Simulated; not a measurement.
# ReYO4Bi2, a composed functional: a self-consistent calculation at fixed positions

Program: an electronic-structure code (development build), plane waves with its own PAW datasets. The cell is a known structure type with other elements put in, then strained and with its atoms displaced. It was generated, and needn't be a real material.

## Input

Lengths are in Å, energies in eV and positions fractional. Keys for the starting density, mixing and convergence are left out.

```yaml
crystal:
  lattice:
    - [3.765307, 0.034295, -0.010003]
    - [0.034295, 3.717567, -0.010768]
    - [-0.023648, -0.025455, 8.761143]
  atoms:
    - { symbol: Re, position: [0.073893, 0.01739, 0.478728] }
    - { symbol: "Y", position: [0.033708, 0.024956, 0.00786] }
    - { symbol: O, position: [0.495017, 0.01903, 0.844041] }
    - { symbol: O, position: [0.0002, 0.472193, 0.847534] }
    - { symbol: O, position: [0.488861, 0.999303, 0.130433] }
    - { symbol: O, position: [0.922745, 0.495836, 0.15021] }
    - { symbol: Bi, position: [0.49199, 0.504448, 0.759124] }
    - { symbol: Bi, position: [0.521811, 0.461418, 0.287474] }
kpoints:
  mp_grid: { grid: [5, 5, 2], shift: [0.5, 0.5, 0.5] }
magnetization:
  spin_polarized: false
scf:
  occupations: { method: fermi_dirac }
  lower_state_search: "off"
hamiltonian:
  pseudopotentials: { kind: paw }
  xc: { exchange: rpw86, correlation: none }
basis:
  ecutwfc: 420
```

## Result

- Free energy: -41592.3580 eV per cell, -5199.0448 eV per atom (its zero depends on the PAW datasets)
- Energy extrapolated to zero smearing: -41592.2286 eV per cell
- Valence electrons: 80
- k-points at the start of the run: 25
- Spin: not polarised

Electrons near each atom are the smooth valence density's integral over a sphere (radii in Å: Re 1.40, Y 1.40, O 0.95, Bi 1.40). The spheres may overlap, only waves up to 11 Å⁻¹ are summed, and the values aren't ionic charges.

| Atom | Electrons |
|---|---|
| Re 1 | 13.23 |
| Y 2 | 9.36 |
| O 3 | 5.94 |
| O 4 | 5.91 |
| O 5 | 5.83 |
| O 6 | 5.85 |
| Bi 7 | 13.33 |
| Bi 8 | 13.00 |

Long-wave Fourier components of the smooth valence density, as its integral over the cell times exp(-iG·r), in electrons:

| h k l | d, Å | Re | Im |
|---|---|---|---|
| 0 0 1 | 8.761 | 7.66 | -1.40 |
| 0 0 2 | 4.380 | -7.74 | 7.73 |
| 1 0 0 | 3.765 | -4.13 | -3.22 |
| 0 1 0 | 3.717 | -2.17 | -5.71 |
| 1 0 -1 | 3.466 | -4.02 | 5.36 |
| 1 0 1 | 3.452 | 1.40 | 1.89 |
| 0 1 -1 | 3.429 | 0.37 | 1.28 |
| 0 1 1 | 3.415 | -2.47 | -1.86 |
| 0 0 3 | 2.920 | -14.8 | -7.87 |
| 1 0 -2 | 2.863 | 22.6 | -3.38 |
| 1 0 2 | 2.848 | 26.9 | -7.34 |
| 0 1 -2 | 2.842 | 24.8 | 2.96 |
| 0 1 2 | 2.826 | 28.8 | -2.47 |
| 1 1 0 | 2.670 | 7.72 | -7.47 |

This state isn't known to be the ground state.
